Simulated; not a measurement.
# Mo2Cl6, PBE: a self-consistent calculation at fixed positions

Program: an electronic-structure code (development build), plane waves with its own PAW datasets. The cell is strained, with displaced atoms. It was generated, and needn't be a real material.

## Input

Lengths are in Å, energies in eV and positions fractional. Keys for the starting density, mixing and convergence are left out.

```yaml
crystal:
  lattice:
    - [3.034339, 4.87205, 0.052736]
    - [2.9845, -4.840894, 0.039095]
    - [3.991181, 0.012745, -5.964487]
  atoms:
    - { symbol: Mo, position: [0.146245, 0.840763, 0.998679] }
    - { symbol: Mo, position: [0.883386, 0.13913, 0.989075] }
    - { symbol: Cl, position: [0.657475, 0.315181, 0.797366] }
    - { symbol: Cl, position: [0.676483, 0.326113, 0.221657] }
    - { symbol: Cl, position: [0.31976, 0.694167, 0.200465] }
    - { symbol: Cl, position: [0.309662, 0.640148, 0.779269] }
    - { symbol: Cl, position: [0.997318, 0.959233, 0.730006] }
    - { symbol: Cl, position: [0.956818, 0.003552, 0.274464] }
kpoints:
  mp_grid: { grid: [4, 4, 3], shift: [0.5, 0.0, 0.0] }
magnetization:
  spin_polarized: false
scf:
  occupations: { method: fermi_dirac }
  lower_state_search: "off"
hamiltonian:
  pseudopotentials: { kind: paw }
  xc: pbe
basis:
  ecutwfc: 420
```

## Result

- Free energy: -16394.4353 eV per cell, -2049.3044 eV per atom (its zero depends on the PAW datasets)
- Energy extrapolated to zero smearing: -16394.3466 eV per cell
- Valence electrons: 70
- k-points at the start of the run: 24
- Spin: not polarised

Electrons near each atom are the smooth valence density's integral over a sphere (radii in Å: Mo 1.40, Cl 1.28). The spheres may overlap, only waves up to 11 Å⁻¹ are summed, and the values aren't ionic charges.

| Atom | Electrons |
|---|---|
| Mo 1 | 12.84 |
| Mo 2 | 12.78 |
| Cl 3 | 6.27 |
| Cl 4 | 6.25 |
| Cl 5 | 6.40 |
| Cl 6 | 6.31 |
| Cl 7 | 6.29 |
| Cl 8 | 6.34 |

Long-wave Fourier components of the smooth valence density, as the integral over the cell of the density times exp(-iG·r), in electrons:

| h k l | d, Å | Re | Im |
|---|---|---|---|
| 0 0 1 | 6.025 | 27.5 | 0.93 |
| 1 0 1 | 4.921 | 12.4 | -1.27 |
| 0 1 1 | 4.883 | 8.83 | -0.11 |
| 1 -1 0 | 4.856 | -6.14 | 0.52 |
| 1 0 0 | 4.501 | 14.9 | -0.39 |
| 0 1 0 | 4.464 | 12.8 | 1.39 |
| 1 -1 -1 | 3.786 | -8.08 | -0.81 |
| 1 -1 1 | 3.776 | -6.14 | 1.57 |
| 1 0 2 | 3.365 | 7.70 | -0.98 |
| 0 1 2 | 3.356 | 11.8 | 0.96 |
| 0 0 2 | 3.012 | -3.54 | 1.31 |
| 1 0 -1 | 2.981 | 6.88 | -1.72 |
| 1 1 1 | 2.977 | 15.6 | -0.04 |
| 0 1 -1 | 2.968 | 6.72 | 1.02 |

This state isn't known to be the ground state.
